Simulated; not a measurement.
# Ag2Al2S4, PBE: a self-consistent calculation at fixed positions

Program: an electronic-structure code (development build), plane waves with its own PAW datasets. The cell is strained, with displaced atoms. It was generated, and needn't be a real material.

## Input

Lengths are in Å, energies in eV and positions fractional. Keys for the starting density, mixing and convergence are left out.

```yaml
crystal:
  lattice:
    - [0.067291, 5.663282, 0.01748]
    - [5.526043, 0.067291, 0.097477]
    - [2.708861, 2.84954, -5.100023]
  atoms:
    - { symbol: Ag, position: [0.993505, 0.015299, 0.974973] }
    - { symbol: Ag, position: [0.750867, 0.277071, 0.488897] }
    - { symbol: Al, position: [0.495252, 0.514207, 0.00547] }
    - { symbol: Al, position: [0.264223, 0.765717, 0.486277] }
    - { symbol: S, position: [0.391244, 0.43987, 0.724797] }
    - { symbol: S, position: [0.574333, 0.123334, 0.279078] }
    - { symbol: S, position: [0.880636, 0.845738, 0.723448] }
    - { symbol: S, position: [0.192867, 0.614719, 0.255338] }
kpoints:
  mp_grid: { grid: [4, 4, 4], shift: [0.5, 0.5, 0.5] }
magnetization:
  spin_polarized: false
scf:
  occupations: { method: fermi_dirac }
  lower_state_search: "off"
hamiltonian:
  pseudopotentials: { kind: paw }
  xc: pbe
basis:
  ecutwfc: 420
```

## Result

- Free energy: -19869.4432 eV per cell, -2483.6804 eV per atom (its zero depends on the PAW datasets)
- Energy extrapolated to zero smearing: -19869.4432 eV per cell
- Valence electrons: 68
- k-points at the start of the run: 32
- Spin: not polarised

Electrons near each atom are the smooth valence density's integral over a sphere (radii in Å: Ag 1.40, Al 1.40, S 1.32). The spheres may overlap, only waves up to 11 Å⁻¹ are summed, and the values aren't ionic charges.

| Atom | Electrons |
|---|---|
| Ag 1 | 18.01 |
| Ag 2 | 18.21 |
| Al 3 | 2.65 |
| Al 4 | 2.86 |
| S 5 | 5.57 |
| S 6 | 5.57 |
| S 7 | 5.55 |
| S 8 | 5.66 |

Long-wave Fourier components of the smooth valence density, as the integral over the cell of the density times exp(-iG·r), in electrons:

| h k l | d, Å | Re | Im |
|---|---|---|---|
| 0 0 1 | 5.155 | -2.64 | 1.19 |
| 1 0 0 | 4.974 | 11.9 | 13.2 |
| 1 0 1 | 4.951 | 13.6 | -9.45 |
| 0 1 0 | 4.940 | 10.2 | -13.9 |
| 0 1 1 | 4.800 | 13.8 | 14.3 |
| 1 1 1 | 4.001 | 0.12 | 2.32 |
| 1 -1 0 | 3.907 | 0.41 | 0.69 |
| 1 1 0 | 3.206 | 28.5 | 7.95 |
| 1 -1 1 | 3.145 | 26.2 | 17.7 |
| 1 1 2 | 3.118 | 26.1 | -7.97 |
| 1 -1 -1 | 3.083 | 26.1 | -9.25 |
| 0 1 -1 | 2.964 | 15.7 | 9.52 |
| 1 0 -1 | 2.945 | 13.0 | -15.0 |
| 1 0 2 | 2.931 | 10.8 | 16.8 |

This state isn't known to be the ground state.
